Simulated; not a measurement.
# Sb4Na4Ti4O2, PBE +U: a self-consistent calculation at fixed positions

Program: an electronic-structure code (development build), plane waves with its own PAW datasets. The cell matches entry 1521710 of the Crystallography Open Database, at 1.004 times its volume per atom.

## Input

Lengths are in Å, energies in eV and positions fractional. Keys for the starting density, mixing and convergence are left out.

```yaml
crystal:
  lattice:
    - [0.0, 0.0, 16.58202922]
    - [4.15864501, 0.0, 0.0]
    - [0.0, 4.15864501, 0.0]
  atoms:
    - { symbol: Sb, position: [0.12149, 0.0, 0.0] }
    - { symbol: Sb, position: [0.62149, 0.5, 0.5] }
    - { symbol: Sb, position: [0.37851, 0.5, 0.5] }
    - { symbol: Sb, position: [0.87851, 0.0, 0.0] }
    - { symbol: Na, position: [0.3188, 0.0, 0.0] }
    - { symbol: Na, position: [0.8188, 0.5, 0.5] }
    - { symbol: Na, position: [0.1812, 0.5, 0.5] }
    - { symbol: Na, position: [0.6812, 0.0, 0.0] }
    - { symbol: Ti, position: [0.0, 0.0, 0.5], spin: 1.0 }
    - { symbol: Ti, position: [0.5, 0.5, 0.0], spin: 1.0 }
    - { symbol: Ti, position: [0.0, 0.5, 0.0], spin: 1.0 }
    - { symbol: Ti, position: [0.5, 0.0, 0.5], spin: 1.0 }
    - { symbol: O, position: [0.0, 0.5, 0.5] }
    - { symbol: O, position: [0.5, 0.0, 0.0] }
kpoints:
  mp_grid: { grid: [1, 4, 4], shift: [0.5, 0.5, 0.5] }
magnetization:
  spin_polarized: true
scf:
  occupations: { method: fermi_dirac }
hamiltonian:
  pseudopotentials: { kind: paw }
  xc: pbe
  hubbard:
    projectors: all-electron-ortho-atomic
    sites: [{ species: Ti, l: d, u_eff: 2.78 }]
basis:
  ecutwfc: 420
```

## Result

- Free energy: -43018.0283 eV per cell, -3072.7163 eV per atom (its zero depends on the PAW datasets)
- Energy extrapolated to zero smearing: -43017.9910 eV per cell
- Valence electrons: 156
- k-points at the start of the run: 3
- Spin: collinear
- Total spin moment of the cell: about 4.0 μB

Electrons near each atom are the smooth valence density's integral over a sphere (radii in Å: Sb 1.40, Na 1.40, Ti 1.40, O 0.95). The spheres may overlap, only waves up to 11 Å⁻¹ are summed, and the values aren't ionic charges. The spin moments are the program's own, from other spheres that don't overlap.

| Atom | Electrons | Spin moment, μB |
|---|---|---|
| Sb 1 | 13.30 | -0.10 |
| Sb 2 | 13.30 | -0.10 |
| Sb 3 | 13.30 | -0.10 |
| Sb 4 | 13.30 | -0.10 |
| Na 5 | 8.30 | -0.01 |
| Na 6 | 8.30 | -0.01 |
| Na 7 | 8.30 | -0.01 |
| Na 8 | 8.30 | -0.01 |
| Ti 9 | 11.00 | 0.78 |
| Ti 10 | 11.00 | 0.78 |
| Ti 11 | 11.00 | 0.78 |
| Ti 12 | 11.00 | 0.78 |
| O 13 | 5.74 | -0.05 |
| O 14 | 5.74 | -0.05 |

Long-wave Fourier components of the smooth valence density, as its integral over the cell times exp(-iG·r), in electrons:

| h k l | d, Å | Re | Im |
|---|---|---|---|
| 2 0 0 | 8.291 | 36.2 | 0.00 |
| 4 0 0 | 4.146 | -3.40 | 0.00 |
| 1 0 1 | 4.034 | 9.41 | 0.00 |
| 1 0 -1 | 4.034 | 9.41 | 0.00 |
| 1 1 0 | 4.034 | 9.41 | 0.00 |
| 1 -1 0 | 4.034 | 9.41 | 0.00 |
| 3 0 1 | 3.323 | -8.17 | 0.00 |
| 3 0 -1 | 3.323 | -8.17 | 0.00 |
| 3 1 0 | 3.323 | -8.17 | 0.00 |
| 3 -1 0 | 3.323 | -8.17 | 0.00 |
| 0 1 1 | 2.941 | 41.6 | 0.00 |
| 0 1 -1 | 2.941 | 41.6 | 0.00 |
| 2 1 1 | 2.772 | -34.0 | 0.00 |
| 2 1 -1 | 2.772 | -34.0 | 0.00 |

This state isn't known to be the ground state.
